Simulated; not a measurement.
# TbO2, LDA +U: a self-consistent calculation at fixed positions

Program: an electronic-structure code (development build), plane waves with its own PAW datasets. The cell is a known structure type with other elements put in, at an estimated volume. It was generated, and needn't be a real material.

## Input

Lengths are in Å, energies in eV and positions fractional. Keys for the starting density, mixing and convergence are left out.

```yaml
crystal:
  lattice:
    - [0.0, 2.59244499, 2.59244499]
    - [2.59244499, 0.0, 2.59244499]
    - [2.59244499, 2.59244499, 0.0]
  atoms:
    - { symbol: Tb, position: [0.0, 0.0, 0.0], spin: 7.0 }
    - { symbol: O, position: [0.25, 0.25, 0.25] }
    - { symbol: O, position: [0.75, 0.75, 0.75] }
kpoints:
  mp_grid: { grid: [6, 6, 6], shift: [0.0, 0.0, 0.0] }
magnetization:
  spin_polarized: true
scf:
  occupations: { method: fermi_dirac }
hamiltonian:
  pseudopotentials: { kind: paw }
  xc: lda
  hubbard:
    projectors: all-electron-ortho-atomic
    sites: [{ species: Tb, l: f, u_eff: 4.7 }]
basis:
  ecutwfc: 420
```

## Result

- Free energy: -10847.3877 eV per cell, -3615.7959 eV per atom (its zero depends on the PAW datasets)
- Energy extrapolated to zero smearing: -10847.3783 eV per cell
- Valence electrons: 31
- k-points at the start of the run: 16
- Spin: collinear
- Total spin moment of the cell: about 6.9 μB

Electrons near each atom are the smooth valence density's integral over a sphere (radii in Å: Tb 1.40, O 0.95). The spheres may overlap, only waves up to 11 Å⁻¹ are summed, and the values aren't ionic charges. The spin moments are the program's own, from other spheres that don't overlap.

| Atom | Electrons | Spin moment, μB |
|---|---|---|
| Tb 1 | 16.97 | 6.41 |
| O 2 | 5.72 | 0.20 |
| O 3 | 5.72 | 0.20 |

Eigenvalues of the Hubbard occupation matrices (spin up; spin down):

- Tb 1 4f: 1.00 1.00 1.00 1.00 1.00 1.00 1.00; 0.03 0.03 0.03 0.07 0.07 0.07 0.33

Long-wave Fourier components of the smooth valence density, as its integral over the cell times exp(-iG·r), in electrons:

| h k l | d, Å | Re | Im |
|---|---|---|---|
| 0 0 1 | 2.994 | 11.4 | 0.00 |
| 0 1 0 | 2.994 | 11.4 | 0.00 |
| 1 0 0 | 2.994 | 11.4 | 0.00 |
| 1 1 1 | 2.994 | 11.4 | 0.00 |
| 0 1 1 | 2.592 | 1.89 | 0.00 |
| 1 0 1 | 2.592 | 1.89 | 0.00 |
| 1 1 0 | 2.592 | 1.89 | 0.00 |
| 0 1 -1 | 1.833 | 11.8 | 0.00 |
| 1 0 -1 | 1.833 | 11.8 | 0.00 |
| 1 1 2 | 1.833 | 11.8 | 0.00 |
| 1 2 1 | 1.833 | 11.8 | 0.00 |
| 1 -1 0 | 1.833 | 11.8 | 0.00 |
| 2 1 1 | 1.833 | 11.8 | 0.00 |
| 0 1 2 | 1.563 | 4.87 | 0.00 |

This state isn't known to be the ground state. An open f shell has many self-consistent states, and a run often ends in a higher one.
